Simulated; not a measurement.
# Al4Tm2Sn2Ni, PBE: a self-consistent calculation at fixed positions

Program: an electronic-structure code (development build), plane waves with its own PAW datasets. The cell is a known structure type with other elements put in, then strained and with its atoms displaced. It was generated, and needn't be a real material.

## Input

Lengths are in Å, energies in eV and positions fractional. Keys for the starting density, mixing and convergence are left out.

```yaml
crystal:
  lattice:
    - [0.07655, 4.202082, 0.016438]
    - [4.187623, 0.07655, 0.026367]
    - [2.070408, 2.100864, -9.735783]
  atoms:
    - { symbol: Al, position: [0.065629, 0.5927, 0.879973] }
    - { symbol: Al, position: [0.563454, 0.089171, 0.862506] }
    - { symbol: Al, position: [0.908648, 0.442907, 0.12766] }
    - { symbol: Al, position: [0.404603, 0.936134, 0.143851] }
    - { symbol: Tm, position: [0.163962, 0.221495, 0.620282] }
    - { symbol: Tm, position: [0.801181, 0.827351, 0.384286] }
    - { symbol: Sn, position: [0.334465, 0.31506, 0.33077] }
    - { symbol: Sn, position: [0.700612, 0.671944, 0.67628] }
    - { symbol: Ni, position: [0.995251, 0.031696, 0.983199] }
kpoints:
  mp_grid: { grid: [5, 5, 2], shift: [0.5, 0.0, 0.5] }
magnetization:
  spin_polarized: false
scf:
  occupations: { method: fermi_dirac }
  lower_state_search: "off"
hamiltonian:
  pseudopotentials: { kind: paw }
  xc: pbe
basis:
  ecutwfc: 420
```

## Result

- Free energy: -45863.9969 eV per cell, -5095.9997 eV per atom (its zero depends on the PAW datasets)
- Energy extrapolated to zero smearing: -45863.6258 eV per cell
- Valence electrons: 104
- k-points at the start of the run: 25
- Spin: not polarised

Electrons near each atom are the smooth valence density's integral over a sphere (radii in Å: Al 1.40, Tm 1.40, Sn 1.40, Ni 1.38). The spheres may overlap, only waves up to 11 Å⁻¹ are summed, and the values aren't ionic charges.

| Atom | Electrons |
|---|---|
| Al 1 | 2.36 |
| Al 2 | 2.28 |
| Al 3 | 2.22 |
| Al 4 | 2.17 |
| Tm 5 | 21.06 |
| Tm 6 | 21.06 |
| Sn 7 | 12.59 |
| Sn 8 | 12.61 |
| Ni 9 | 18.08 |

Long-wave Fourier components of the smooth valence density, as its integral over the cell times exp(-iG·r), in electrons:

| h k l | d, Å | Re | Im |
|---|---|---|---|
| 0 0 1 | 9.756 | -20.4 | 2.44 |
| 0 0 2 | 4.878 | 6.09 | 3.88 |
| 1 0 0 | 4.112 | 22.5 | 3.04 |
| 0 1 0 | 4.103 | 18.1 | -5.19 |
| 1 0 1 | 4.099 | 14.0 | 4.78 |
| 0 1 1 | 4.082 | 17.5 | -4.02 |
| 1 0 -1 | 3.540 | 1.95 | -6.69 |
| 0 1 -1 | 3.540 | 2.46 | 1.00 |
| 1 0 2 | 3.516 | 2.97 | -1.74 |
| 0 1 2 | 3.500 | 1.87 | 5.89 |
| 0 0 3 | 3.252 | 48.8 | 2.59 |
| 1 1 1 | 3.020 | 59.2 | -4.14 |
| 1 -1 0 | 2.912 | 56.8 | 8.31 |
| 1 1 0 | 2.897 | -20.3 | -0.56 |

This state isn't known to be the ground state.
